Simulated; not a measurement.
# Se4Si2, r2SCAN: a self-consistent calculation at fixed positions

Program: an electronic-structure code (development build), plane waves with its own PAW datasets. The cell is strained, with displaced atoms. It was generated, and needn't be a real material.

## Input

Lengths are in Å, energies in eV and positions fractional. Keys for the starting density, mixing and convergence are left out.

```yaml
crystal:
  lattice:
    - [-0.224634, 5.538759, 0.028041]
    - [6.051213, -0.235164, -0.053612]
    - [2.956677, 2.628041, -4.597968]
  atoms:
    - { symbol: Se, position: [0.176022, 0.108662, 0.012934] }
    - { symbol: Se, position: [0.841106, 0.92875, 0.98318] }
    - { symbol: Se, position: [0.257645, 0.570548, 0.05826] }
    - { symbol: Se, position: [0.762849, 0.407919, 0.94358] }
    - { symbol: Si, position: [0.265779, 0.231172, 0.510844] }
    - { symbol: Si, position: [0.729518, 0.668047, 0.549473] }
kpoints:
  mp_grid: { grid: [4, 4, 4], shift: [0.0, 0.5, 0.0] }
magnetization:
  spin_polarized: false
scf:
  occupations: { method: fermi_dirac }
  lower_state_search: "off"
hamiltonian:
  pseudopotentials: { kind: paw }
  xc: r2scan
basis:
  ecutwfc: 500
```

## Result

- Free energy: -23185.9526 eV per cell, -3864.3254 eV per atom (its zero depends on the PAW datasets)
- Energy extrapolated to zero smearing: -23185.8921 eV per cell
- Valence electrons: 72
- k-points at the start of the run: 32
- Spin: not polarised

Electrons near each atom are the smooth valence density's integral over a sphere (radii in Å: Se 1.40, Si 1.40). The spheres may overlap, only waves up to 11 Å⁻¹ are summed, and the values aren't ionic charges.

| Atom | Electrons |
|---|---|
| Se 1 | 15.12 |
| Se 2 | 15.17 |
| Se 3 | 14.84 |
| Se 4 | 15.01 |
| Si 5 | 2.98 |
| Si 6 | 3.00 |

Long-wave Fourier components of the smooth valence density, as the integral over the cell of the density times exp(-iG·r), in electrons:

| h k l | d, Å | Re | Im |
|---|---|---|---|
| 0 1 1 | 5.083 | 4.24 | -3.29 |
| 0 1 0 | 5.001 | -1.86 | -4.59 |
| 1 0 0 | 4.752 | 13.1 | -0.75 |
| 1 0 1 | 4.714 | 2.01 | 0.18 |
| 0 0 1 | 4.585 | 47.1 | 1.01 |
| 1 -1 0 | 4.247 | 13.5 | 1.93 |
| 1 1 1 | 3.924 | 18.9 | 0.99 |
| 1 -1 -1 | 3.146 | 1.06 | 3.52 |
| 1 -1 1 | 3.086 | 13.0 | 2.90 |
| 0 2 1 | 3.018 | 13.1 | -0.19 |
| 1 1 2 | 2.989 | 13.5 | 0.66 |
| 1 1 0 | 2.974 | 7.59 | -0.43 |
| 2 0 1 | 2.763 | -29.8 | 3.50 |
| 0 1 2 | 2.746 | 8.17 | -1.77 |

This state isn't known to be the ground state.
